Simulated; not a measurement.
# Ni6Pr2, r2SCAN: a self-consistent calculation at fixed positions

Program: an electronic-structure code (development build), plane waves with its own PAW datasets. The cell is a known structure type with other elements put in, at an estimated volume. It was generated, and needn't be a real material.

## Input

Lengths are in Å, energies in eV and positions fractional. Keys for the starting density, mixing and convergence are left out.

```yaml
crystal:
  lattice:
    - [5.49966, 0.0, 0.0]
    - [0.0, 4.591738, 0.0]
    - [0.0, 0.0, 4.830665]
  atoms:
    - { symbol: Ni, position: [0.25, 0.0, 0.157] }
    - { symbol: Ni, position: [0.75, 0.0, 0.157] }
    - { symbol: Ni, position: [0.75, 0.5, 0.843] }
    - { symbol: Ni, position: [0.25, 0.5, 0.843] }
    - { symbol: Ni, position: [0.0, 0.5, 0.343] }
    - { symbol: Ni, position: [0.5, 0.0, 0.657] }
    - { symbol: Pr, position: [0.0, 0.0, 0.657] }
    - { symbol: Pr, position: [0.5, 0.5, 0.343] }
kpoints:
  mp_grid: { grid: [4, 4, 4], shift: [0.5, 0.0, 0.5] }
magnetization:
  spin_polarized: false
scf:
  occupations: { method: fermi_dirac }
  lower_state_search: standard
hamiltonian:
  pseudopotentials: { kind: paw }
  xc: r2scan
basis:
  ecutwfc: 500
```

## Result

- Free energy: -48967.4939 eV per cell, -6120.9367 eV per atom (its zero depends on the PAW datasets)
- Energy extrapolated to zero smearing: -48967.2182 eV per cell
- Valence electrons: 134
- k-points at the start of the run: 12
- Spin: not polarised

Electrons near each atom are the smooth valence density's integral over a sphere (radii in Å: Ni 1.38, Pr 1.40). The spheres may overlap, only waves up to 11 Å⁻¹ are summed, and the values aren't ionic charges.

| Atom | Electrons |
|---|---|
| Ni 1 | 17.60 |
| Ni 2 | 17.60 |
| Ni 3 | 17.60 |
| Ni 4 | 17.60 |
| Ni 5 | 17.62 |
| Ni 6 | 17.62 |
| Pr 7 | 10.67 |
| Pr 8 | 10.67 |

Long-wave Fourier components of the smooth valence density, as its integral over the cell times exp(-iG·r), in electrons:

| h k l | d, Å | Re | Im |
|---|---|---|---|
| 0 0 1 | 4.831 | 7.64 | 0.00 |
| 1 0 1 | 3.629 | 0.00 | -12.8 |
| 1 0 -1 | 3.629 | 0.00 | 12.8 |
| 1 1 0 | 3.525 | -15.6 | 0.00 |
| 1 -1 0 | 3.525 | -15.6 | 0.00 |
| 0 1 1 | 3.328 | 0.00 | -13.3 |
| 0 1 -1 | 3.328 | 0.00 | 13.3 |
| 1 1 1 | 2.847 | 9.04 | 0.00 |
| 1 1 -1 | 2.847 | 9.04 | 0.00 |
| 1 -1 1 | 2.847 | 9.04 | 0.00 |
| 1 -1 -1 | 2.847 | 9.04 | 0.00 |
| 2 0 0 | 2.750 | -16.4 | 0.00 |
| 0 0 2 | 2.415 | -31.2 | 0.00 |
| 2 0 1 | 2.390 | -43.6 | 0.00 |

This state isn't known to be the ground state.
